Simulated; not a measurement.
# CuNa2Te2, PBE with spin-orbit coupling: a self-consistent calculation at fixed positions

Program: an electronic-structure code (development build), plane waves with its own PAW datasets. The cell is a crystal's, with a point defect. It was generated, and needn't be a real material.

## Input

Lengths are in Å, energies in eV and positions fractional. Keys for the starting density, mixing and convergence are left out.

```yaml
crystal:
  lattice:
    - [4.358276, -0.015499, -0.01438]
    - [-0.015499, 4.355234, -0.04395]
    - [-0.023343, -0.071343, 7.023655]
  atoms:
    - { symbol: Cu, position: [0.279949, 0.788844, 0.51326], spin: 1, spin_axis: [-0.00332, -0.01016, 0.99994] }
    - { symbol: Na, position: [0.287642, 0.223184, 0.12472] }
    - { symbol: Na, position: [0.70138, 0.816838, 0.802282] }
    - { symbol: Te, position: [0.167806, 0.274491, 0.71656] }
    - { symbol: Te, position: [0.724841, 0.80361, 0.269436] }
kpoints:
  mp_grid: { grid: [4, 4, 3], shift: [0.0, 0.5, 0.0] }
magnetization:
  noncollinear: true
  spin_orbit: true
scf:
  occupations: { method: fermi_dirac, width: 0.0157 }
hamiltonian:
  pseudopotentials: { kind: paw_fr }
  xc: pbe
basis:
  ecutwfc: 420
```

## Result

- Free energy: -23565.9660 eV per cell, -4713.1932 eV per atom (its zero depends on the PAW datasets)
- Energy extrapolated to zero smearing: -23565.9647 eV per cell
- Valence electrons: 69
- k-points at the start of the run: 48
- Spin: spinor wavefunctions, with every site's spin moment under 0.01 μB

Electrons near each atom are the smooth valence density's integral over a sphere (radii in Å: Cu 1.40, Na 1.40, Te 1.40). The spheres may overlap, only waves up to 11 Å⁻¹ are summed, and the values aren't ionic charges.

| Atom | Electrons |
|---|---|
| Cu 1 | 18.40 |
| Na 2 | 8.31 |
| Na 3 | 8.32 |
| Te 4 | 14.19 |
| Te 5 | 14.12 |

Long-wave Fourier components of the smooth valence density, as its integral over the cell times exp(-iG·r), in electrons:

| h k l | d, Å | Re | Im |
|---|---|---|---|
| 0 0 1 | 7.022 | -14.1 | 3.28 |
| 1 0 0 | 4.358 | -3.08 | -14.9 |
| 0 1 0 | 4.354 | 10.5 | 14.9 |
| 0 1 -1 | 3.735 | -10.8 | -14.1 |
| 1 0 -1 | 3.714 | -10.1 | 7.40 |
| 1 0 1 | 3.692 | 10.3 | 19.3 |
| 0 1 1 | 3.668 | 6.42 | -20.1 |
| 0 0 2 | 3.511 | -10.4 | -7.10 |
| 1 -1 0 | 3.091 | 12.5 | 11.5 |
| 1 1 0 | 3.069 | -18.4 | -6.67 |
| 1 -1 1 | 2.840 | 10.5 | -3.00 |
| 1 1 -1 | 2.832 | -21.5 | 6.85 |
| 1 -1 -1 | 2.820 | 24.5 | 0.45 |
| 1 1 1 | 2.793 | -11.9 | 6.99 |

This state isn't known to be the ground state.
